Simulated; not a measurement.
# H4F4Pb4Br4, a composed functional: a self-consistent calculation at fixed positions

Program: an electronic-structure code (development build), plane waves with its own PAW datasets. The cell is a known structure type with other elements put in, then strained and with its atoms displaced. It was generated, and needn't be a real material.

## Input

Lengths are in Å, energies in eV and positions fractional. Keys for the starting density, mixing and convergence are left out.

```yaml
crystal:
  lattice:
    - [7.309467, -0.003438, 0.05491]
    - [-0.001901, 4.037302, 0.004395]
    - [0.074453, 0.010773, 9.898757]
  atoms:
    - { symbol: H, position: [0.303675, 0.248866, 0.389182] }
    - { symbol: H, position: [0.195541, 0.754268, 0.884336] }
    - { symbol: H, position: [0.795851, 0.268154, 0.110032] }
    - { symbol: H, position: [0.712046, 0.754872, 0.625648] }
    - { symbol: F, position: [0.385778, 0.262272, 0.454078] }
    - { symbol: F, position: [0.115177, 0.728652, 0.963653] }
    - { symbol: F, position: [0.86866, 0.238205, 0.034915] }
    - { symbol: F, position: [0.621866, 0.736235, 0.540326] }
    - { symbol: Pb, position: [0.180133, 0.262519, 0.088132] }
    - { symbol: Pb, position: [0.305316, 0.761535, 0.578595] }
    - { symbol: Pb, position: [0.69519, 0.212975, 0.420352] }
    - { symbol: Pb, position: [0.804628, 0.736283, 0.918542] }
    - { symbol: Br, position: [0.062781, 0.748543, 0.308933] }
    - { symbol: Br, position: [0.446887, 0.252191, 0.815435] }
    - { symbol: Br, position: [0.555322, 0.766447, 0.194856] }
    - { symbol: Br, position: [0.936116, 0.237492, 0.683365] }
kpoints:
  mp_grid: { grid: [3, 5, 2], shift: [0.0, 0.0, 0.0] }
magnetization:
  spin_polarized: false
scf:
  occupations: { method: fermi_dirac }
  lower_state_search: "off"
hamiltonian:
  pseudopotentials: { kind: paw }
  xc: { exchange: { b88: 0.35, slater: 0.65 }, correlation: lyp }
basis:
  ecutwfc: 420
```

## Result

- Free energy: -60630.4910 eV per cell, -3789.4057 eV per atom (its zero depends on the PAW datasets)
- Energy extrapolated to zero smearing: -60630.3847 eV per cell
- Valence electrons: 116
- k-points at the start of the run: 16
- Spin: not polarised

Electrons near each atom are the smooth valence density's integral over a sphere (radii in Å: H 0.66, F 0.96, Pb 1.40, Br 1.40). The spheres may overlap, only waves up to 11 Å⁻¹ are summed, and the values aren't ionic charges.

| Atom | Electrons |
|---|---|
| H 1 | 1.28 |
| H 2 | 0.96 |
| H 3 | 1.17 |
| H 4 | 0.73 |
| F 5 | 6.90 |
| F 6 | 6.84 |
| F 7 | 6.88 |
| F 8 | 6.78 |
| Pb 9 | 11.96 |
| Pb 10 | 11.93 |
| Pb 11 | 11.95 |
| Pb 12 | 11.96 |
| Br 13 | 6.02 |
| Br 14 | 5.99 |
| Br 15 | 6.01 |
| Br 16 | 6.00 |

Long-wave Fourier components of the smooth valence density, as its integral over the cell times exp(-iG·r), in electrons:

| h k l | d, Å | Re | Im |
|---|---|---|---|
| 0 0 1 | 9.898 | -0.45 | -0.86 |
| 1 0 0 | 7.309 | 0.47 | 1.34 |
| 1 0 1 | 5.922 | 24.0 | 0.41 |
| 1 0 -1 | 5.838 | 26.7 | 0.91 |
| 0 0 2 | 4.949 | 29.7 | 0.21 |
| 1 0 2 | 4.127 | -15.7 | -0.41 |
| 1 0 -2 | 4.070 | 16.4 | 3.02 |
| 0 1 0 | 4.037 | 0.63 | 0.25 |
| 0 1 1 | 3.741 | -13.3 | -1.22 |
| 0 1 -1 | 3.735 | 7.11 | 0.81 |
| 2 0 0 | 3.654 | -15.5 | -1.19 |
| 1 -1 0 | 3.535 | -1.79 | 2.32 |
| 1 1 0 | 3.533 | -0.42 | 1.99 |
| 2 0 1 | 3.445 | -13.1 | -1.31 |

This state isn't known to be the ground state.
